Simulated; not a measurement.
# As2Ni2, PBEsol with spin-orbit coupling: a self-consistent calculation at fixed positions

Program: an electronic-structure code (development build), plane waves with its own PAW datasets. The cell is a crystal's, with a point defect. It was generated, and needn't be a real material.

## Input

Lengths are in Å, energies in eV and positions fractional. Keys for the starting density, mixing and convergence are left out.

```yaml
crystal:
  lattice:
    - [1.769392, 3.135996, -0.02729]
    - [-1.802596, 3.155166, -0.10859]
    - [0.113057, -0.109094, 5.056185]
  atoms:
    - { symbol: As, position: [0.972933, 0.029512, 0.022315] }
    - { symbol: Ni, position: [0.014114, 0.974793, 0.495665], spin: 2, spin_axis: [0.02235, -0.02157, 0.99952] }
    - { symbol: Ni, position: [0.33909, 0.348967, 0.256399], spin: 2, spin_axis: [0.02235, -0.02157, 0.99952] }
    - { symbol: As, position: [0.641834, 0.690369, 0.744247] }
kpoints:
  mp_grid: { grid: [6, 6, 4], shift: [0.5, 0.5, 0.0] }
magnetization:
  noncollinear: true
  spin_orbit: true
scf:
  occupations: { method: fermi_dirac }
hamiltonian:
  pseudopotentials: { kind: paw_fr }
  xc: pbesol
basis:
  ecutwfc: 420
```

## Result

- Free energy: -21236.0243 eV per cell, -5309.0061 eV per atom (its zero depends on the PAW datasets)
- Energy extrapolated to zero smearing: -21235.9854 eV per cell
- Valence electrons: 66
- k-points at the start of the run: 144
- Spin: spinor wavefunctions, with every site's spin moment under 0.01 μB

Electrons near each atom are the smooth valence density's integral over a sphere (radii in Å: As 1.40, Ni 1.38). The spheres may overlap, only waves up to 11 Å⁻¹ are summed, and the values aren't ionic charges.

| Atom | Electrons |
|---|---|
| As 1 | 14.50 |
| Ni 2 | 18.05 |
| Ni 3 | 17.92 |
| As 4 | 14.30 |

Long-wave Fourier components of the smooth valence density, as its integral over the cell times exp(-iG·r), in electrons:

| h k l | d, Å | Re | Im |
|---|---|---|---|
| 0 0 1 | 5.049 | -4.67 | -5.67 |
| 1 1 0 | 3.143 | 13.8 | 4.72 |
| 0 1 0 | 3.116 | 11.9 | -1.42 |
| 1 0 0 | 3.092 | 10.0 | -3.26 |
| 0 1 -1 | 2.726 | 16.2 | -6.15 |
| 1 1 -1 | 2.721 | -23.4 | 0.15 |
| 1 0 1 | 2.658 | -21.0 | 2.27 |
| 1 1 1 | 2.619 | 16.3 | -2.51 |
| 1 0 -1 | 2.616 | 14.3 | 3.40 |
| 0 1 1 | 2.583 | -22.0 | -1.08 |
| 0 0 2 | 2.524 | -0.27 | -1.46 |
| 0 1 -2 | 2.022 | 25.3 | 3.94 |
| 1 1 -2 | 2.011 | 26.1 | -1.34 |
| 1 0 2 | 1.973 | 28.3 | 2.01 |

This state isn't known to be the ground state.
